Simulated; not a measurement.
# OsYBa2O6, PBEsol +U: a self-consistent calculation at fixed positions

Program: an electronic-structure code (development build), plane waves with its own PAW datasets. The cell is a known structure type with other elements put in, at an estimated volume. It was generated, and needn't be a real material.

## Input

Lengths are in Å, energies in eV and positions fractional. Keys for the starting density, mixing and convergence are left out.

```yaml
crystal:
  lattice:
    - [0.0, 4.17496669, 4.17496669]
    - [4.17496669, 0.0, 4.17496669]
    - [4.17496669, 4.17496669, 0.0]
  atoms:
    - { symbol: Os, position: [0.0, 0.0, 0.0], spin: 3.0 }
    - { symbol: "Y", position: [0.5, 0.5, 0.5] }
    - { symbol: Ba, position: [0.25, 0.25, 0.25] }
    - { symbol: Ba, position: [0.75, 0.75, 0.75] }
    - { symbol: O, position: [0.767067999, 0.232932001, 0.232932001] }
    - { symbol: O, position: [0.232932001, 0.767067999, 0.767067999] }
    - { symbol: O, position: [0.232932001, 0.767067999, 0.232932001] }
    - { symbol: O, position: [0.767067999, 0.232932001, 0.767067999] }
    - { symbol: O, position: [0.232932001, 0.232932001, 0.767067999] }
    - { symbol: O, position: [0.767067999, 0.767067999, 0.232932001] }
kpoints:
  mp_grid: { grid: [4, 4, 4], shift: [0.0, 0.0, 0.0] }
magnetization:
  spin_polarized: true
scf:
  occupations: { method: fermi_dirac }
hamiltonian:
  pseudopotentials: { kind: paw }
  xc: pbesol
  hubbard:
    projectors: all-electron-ortho-atomic
    sites: [{ species: Os, l: d, u_eff: 1.1 }]
basis:
  ecutwfc: 420
```

## Result

- Free energy: -30145.7696 eV per cell, -3014.5770 eV per atom (its zero depends on the PAW datasets)
- Energy extrapolated to zero smearing: -30145.7484 eV per cell
- Valence electrons: 83
- k-points at the start of the run: 8
- Spin: collinear
- Total spin moment of the cell: about 2.8 μB

Electrons near each atom are the smooth valence density's integral over a sphere (radii in Å: Os 1.40, Y 1.40, Ba 1.40, O 0.95). The spheres may overlap, only waves up to 11 Å⁻¹ are summed, and the values aren't ionic charges. The spin moments are the program's own, from other spheres that don't overlap.

| Atom | Electrons | Spin moment, μB |
|---|---|---|
| Os 1 | 15.68 | 1.21 |
| Y 2 | 9.20 | 0.01 |
| Ba 3 | 7.37 | 0.02 |
| Ba 4 | 7.37 | 0.02 |
| O 5 | 5.70 | 0.10 |
| O 6 | 5.70 | 0.10 |
| O 7 | 5.70 | 0.10 |
| O 8 | 5.70 | 0.10 |
| O 9 | 5.70 | 0.10 |
| O 10 | 5.70 | 0.10 |

Eigenvalues of the Hubbard occupation matrices (spin up; spin down):

- Os 1 5d: 0.46 0.46 0.96 0.96 0.96; 0.38 0.38 0.38 0.43 0.43

Long-wave Fourier components of the smooth valence density, as its integral over the cell times exp(-iG·r), in electrons:

| h k l | d, Å | Re | Im |
|---|---|---|---|
| 0 0 1 | 4.821 | 7.98 | 0.00 |
| 0 1 0 | 4.821 | 7.98 | 0.00 |
| 1 0 0 | 4.821 | 7.98 | 0.00 |
| 1 1 1 | 4.821 | 7.98 | 0.00 |
| 0 1 1 | 4.175 | 18.4 | 0.00 |
| 1 0 1 | 4.175 | 18.4 | 0.00 |
| 1 1 0 | 4.175 | 18.4 | 0.00 |
| 0 1 -1 | 2.952 | 12.0 | 0.00 |
| 1 0 -1 | 2.952 | 12.0 | 0.00 |
| 1 1 2 | 2.952 | 12.0 | 0.00 |
| 1 2 1 | 2.952 | 12.0 | 0.00 |
| 1 -1 0 | 2.952 | 12.0 | 0.00 |
| 2 1 1 | 2.952 | 12.0 | 0.00 |
| 1 2 2 | 2.518 | 2.23 | 0.00 |

This state isn't known to be the ground state.
